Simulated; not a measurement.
# B8N9, r2SCAN: a self-consistent calculation at fixed positions

Program: an electronic-structure code (development build), plane waves with its own PAW datasets. The cell is a slab in vacuum. It was generated, and needn't be a real material.

## Input

Lengths are in Å, energies in eV and positions fractional. Keys for the starting density, mixing and convergence are left out.

```yaml
crystal:
  lattice:
    - [7.60259586, 0.0, 0.0]
    - [-3.80129793, 6.58404115, 0.0]
    - [0.0, 0.0, 12.0]
  atoms:
    - { symbol: B, position: [0.0, 0.333333333, 0.5] }
    - { symbol: B, position: [0.0, 0.666666667, 0.5] }
    - { symbol: B, position: [0.333333333, 0.0, 0.5] }
    - { symbol: B, position: [0.333333333, 0.333333333, 0.5] }
    - { symbol: B, position: [0.333333333, 0.666666667, 0.5] }
    - { symbol: B, position: [0.666666667, 0.0, 0.5] }
    - { symbol: B, position: [0.666666667, 0.333333333, 0.5] }
    - { symbol: B, position: [0.666666667, 0.666666667, 0.5] }
    - { symbol: "N", position: [0.111111111, 0.222222222, 0.5], spin: 0.6667 }
    - { symbol: "N", position: [0.111111111, 0.555555556, 0.5] }
    - { symbol: "N", position: [0.111111111, 0.888888889, 0.5], spin: 0.6667 }
    - { symbol: "N", position: [0.444444444, 0.222222222, 0.5] }
    - { symbol: "N", position: [0.444444444, 0.555555556, 0.5] }
    - { symbol: "N", position: [0.444444444, 0.888888889, 0.5] }
    - { symbol: "N", position: [0.777777778, 0.222222222, 0.5] }
    - { symbol: "N", position: [0.777777778, 0.555555556, 0.5] }
    - { symbol: "N", position: [0.777777778, 0.888888889, 0.5], spin: 0.6667 }
kpoints:
  mp_grid: { grid: [3, 3, 1], shift: [0.0, 0.0, 0.0] }
magnetization:
  spin_polarized: true
scf:
  occupations: { method: fermi_dirac, width: 0.0559 }
hamiltonian:
  pseudopotentials: { kind: paw }
  xc: r2scan
basis:
  ecutwfc: 500
total_charge: -1
```

## Result

- Free energy: -4731.6514 eV per cell, -278.3324 eV per atom (its zero depends on the PAW datasets)
- Energy extrapolated to zero smearing: -4731.6514 eV per cell
- Valence electrons: 70
- k-points at the start of the run: 3
- Spin: collinear
- Total spin moment of the cell: about 2.0 μB

Electrons near each atom are the smooth valence density's integral over a sphere (radii in Å: B 1.15, N 1.02). The spheres may overlap, only waves up to 11 Å⁻¹ are summed, and the values aren't ionic charges. The spin moments are the program's own, from other spheres that don't overlap.

| Atom | Electrons | Spin moment, μB |
|---|---|---|
| B 1 | 4.34 | 0.00 |
| B 2 | 4.34 | 0.00 |
| B 3 | 4.34 | 0.00 |
| B 4 | 4.34 | 0.00 |
| B 5 | 4.35 | 0.00 |
| B 6 | 4.34 | 0.00 |
| B 7 | 4.37 | 0.00 |
| B 8 | 4.34 | 0.00 |
| N 9 | 5.08 | 0.38 |
| N 10 | 5.50 | 0.04 |
| N 11 | 5.08 | 0.38 |
| N 12 | 5.51 | 0.00 |
| N 13 | 5.50 | 0.04 |
| N 14 | 5.50 | 0.04 |
| N 15 | 5.51 | 0.00 |
| N 16 | 5.51 | 0.00 |
| N 17 | 5.08 | 0.38 |

Long-wave Fourier components of the smooth valence density, as its integral over the cell times exp(-iG·r), in electrons:

| h k l | d, Å | Re | Im |
|---|---|---|---|
| 0 0 1 | 12.000 | -67.4 | 0.00 |
| 0 1 0 | 6.584 | -2.25 | 0.00 |
| 1 0 0 | 6.584 | -2.25 | 0.00 |
| 1 -1 0 | 6.584 | -2.25 | 0.00 |
| 0 0 2 | 6.000 | 60.4 | 0.00 |
| 0 1 1 | 5.772 | 2.18 | 0.01 |
| 0 1 -1 | 5.772 | 2.18 | 0.01 |
| 1 0 1 | 5.772 | 2.18 | -0.01 |
| 1 0 -1 | 5.772 | 2.18 | -0.01 |
| 1 -1 1 | 5.772 | 2.18 | 0.01 |
| 1 -1 -1 | 5.772 | 2.18 | 0.01 |
| 0 1 2 | 4.435 | -1.98 | -0.02 |
| 0 1 -2 | 4.435 | -1.98 | -0.02 |
| 1 0 2 | 4.435 | -1.98 | 0.02 |

This state isn't known to be the ground state.
